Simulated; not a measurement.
# Eu2P2O8, r2SCAN: a self-consistent calculation at fixed positions

Program: an electronic-structure code (development build), plane waves with its own PAW datasets. The cell is a known structure type with other elements put in, then strained and with its atoms displaced. It was generated, and needn't be a real material.

## Input

Lengths are in Å, energies in eV and positions fractional. Keys for the starting density, mixing and convergence are left out.

```yaml
crystal:
  lattice:
    - [-3.519667, 3.54199, 3.011528]
    - [3.584902, -3.488728, 3.025212]
    - [3.488901, 3.457963, -2.950657]
  atoms:
    - { symbol: Eu, position: [0.845283, 0.101421, 0.755929] }
    - { symbol: Eu, position: [0.120577, 0.892122, 0.221118] }
    - { symbol: P, position: [0.629045, 0.351225, 0.235157] }
    - { symbol: P, position: [0.367713, 0.598425, 0.726109] }
    - { symbol: O, position: [0.298565, 0.227152, 0.045363] }
    - { symbol: O, position: [0.208972, 0.611412, 0.933234] }
    - { symbol: O, position: [0.6701, 0.236198, 0.453681] }
    - { symbol: O, position: [0.23705, 0.322327, 0.584453] }
    - { symbol: O, position: [0.693815, 0.758437, 0.922465] }
    - { symbol: O, position: [0.79885, 0.720134, 0.447944] }
    - { symbol: O, position: [0.353654, 0.756655, 0.563775] }
    - { symbol: O, position: [0.778628, 0.357374, 0.05554] }
kpoints:
  mp_grid: { grid: [4, 4, 4], shift: [0.5, 0.0, 0.0] }
magnetization:
  spin_polarized: false
scf:
  occupations: { method: fermi_dirac }
  lower_state_search: standard
hamiltonian:
  pseudopotentials: { kind: paw }
  xc: r2scan
basis:
  ecutwfc: 500
```

## Result

- Free energy: -23625.6447 eV per cell, -1968.8037 eV per atom (its zero depends on the PAW datasets)
- Energy extrapolated to zero smearing: -23625.6363 eV per cell
- Valence electrons: 92
- k-points at the start of the run: 32
- Spin: not polarised

Electrons near each atom are the smooth valence density's integral over a sphere (radii in Å: Eu 1.40, P 1.39, O 0.95). The spheres may overlap, only waves up to 11 Å⁻¹ are summed, and the values aren't ionic charges.

| Atom | Electrons |
|---|---|
| Eu 1 | 14.79 |
| Eu 2 | 14.63 |
| P 3 | 8.41 |
| P 4 | 10.79 |
| O 5 | 5.86 |
| O 6 | 5.81 |
| O 7 | 5.88 |
| O 8 | 6.23 |
| O 9 | 5.97 |
| O 10 | 5.73 |
| O 11 | 6.01 |
| O 12 | 5.98 |

Long-wave Fourier components of the smooth valence density, as the integral over the cell of the density times exp(-iG·r), in electrons:

| h k l | d, Å | Re | Im |
|---|---|---|---|
| 1 -1 0 | 4.997 | 1.85 | 1.69 |
| 0 0 1 | 4.952 | 2.69 | 3.26 |
| 0 1 0 | 4.640 | 6.82 | -0.26 |
| 1 0 0 | 4.611 | 7.48 | 1.87 |
| 1 0 -1 | 4.543 | 11.8 | 1.06 |
| 0 1 -1 | 4.531 | -6.29 | 0.56 |
| 1 -1 -1 | 3.536 | 33.4 | -2.51 |
| 1 -1 1 | 3.499 | -31.4 | -2.70 |
| 1 1 -1 | 3.018 | 4.44 | 0.07 |
| 0 1 1 | 2.820 | 2.82 | -2.05 |
| 1 -2 0 | 2.818 | 1.50 | -4.35 |
| 1 0 1 | 2.804 | -2.12 | -3.47 |
| 2 -1 0 | 2.798 | -0.89 | -4.75 |
| 2 -1 -1 | 2.792 | -2.12 | 2.44 |

This state isn't known to be the ground state. Spin polarisation was switched off, and a magnetic state may lie much lower.
